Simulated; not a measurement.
# Cr2O2Br2, r2SCAN: a self-consistent calculation at fixed positions

Program: an electronic-structure code (development build), plane waves with its own PAW datasets. The cell matches entry 1534386 of the Crystallography Open Database, at 1.045 times its volume per atom.

## Input

Lengths are in Å, energies in eV and positions fractional. Keys for the starting density, mixing and convergence are left out.

```yaml
crystal:
  lattice:
    - [3.91985994, 0.0, 0.0]
    - [0.0, 3.27957218, 0.0]
    - [0.0, 0.0, 8.4830518]
  atoms:
    - { symbol: Cr, position: [0.25, 0.25, 0.102] }
    - { symbol: Cr, position: [0.75, 0.75, 0.898] }
    - { symbol: O, position: [0.25, 0.75, 0.965] }
    - { symbol: O, position: [0.75, 0.25, 0.035] }
    - { symbol: Br, position: [0.25, 0.75, 0.32] }
    - { symbol: Br, position: [0.75, 0.25, 0.68] }
kpoints:
  mp_grid: { grid: [5, 6, 2], shift: [0.0, 0.5, 0.5] }
magnetization:
  spin_polarized: true
scf:
  occupations: { method: fermi_dirac, width: 0.116 }
hamiltonian:
  pseudopotentials: { kind: paw }
  xc: r2scan
basis:
  ecutwfc: 500
```

## Result

- Free energy: -13493.6495 eV per cell, -2248.9416 eV per atom (its zero depends on the PAW datasets)
- Energy extrapolated to zero smearing: -13493.6489 eV per cell
- Valence electrons: 54
- k-points at the start of the run: 9
- Spin: collinear
- Total spin moment of the cell: about 6.0 μB

Electrons near each atom are the smooth valence density's integral over a sphere (radii in Å: Cr 1.40, O 0.95, Br 1.40). The spheres may overlap, only waves up to 11 Å⁻¹ are summed, and the values aren't ionic charges. The spin moments are the program's own, from other spheres that don't overlap.

| Atom | Electrons | Spin moment, μB |
|---|---|---|
| Cr 1 | 13.61 | 2.48 |
| Cr 2 | 13.61 | 2.48 |
| O 3 | 5.77 | 0.00 |
| O 4 | 5.77 | 0.00 |
| Br 5 | 6.17 | -0.01 |
| Br 6 | 6.17 | -0.01 |

Long-wave Fourier components of the smooth valence density, as its integral over the cell times exp(-iG·r), in electrons:

| h k l | d, Å | Re | Im |
|---|---|---|---|
| 0 0 1 | 8.483 | 26.9 | 0.00 |
| 0 0 2 | 4.242 | 9.89 | 0.00 |
| 1 0 1 | 3.558 | -16.7 | 0.00 |
| 1 0 -1 | 3.558 | 16.7 | 0.00 |
| 0 1 1 | 3.059 | -7.76 | 0.00 |
| 0 1 -1 | 3.059 | 7.76 | 0.00 |
| 1 0 2 | 2.879 | -9.65 | 0.00 |
| 1 0 -2 | 2.879 | 9.65 | 0.00 |
| 0 0 3 | 2.828 | 5.62 | 0.00 |
| 0 1 2 | 2.595 | -22.7 | 0.00 |
| 0 1 -2 | 2.595 | 22.7 | 0.00 |
| 1 1 0 | 2.515 | -4.69 | 0.00 |
| 1 -1 0 | 2.515 | 4.69 | 0.00 |
| 1 1 1 | 2.412 | -6.71 | 0.00 |

This state isn't known to be the ground state.
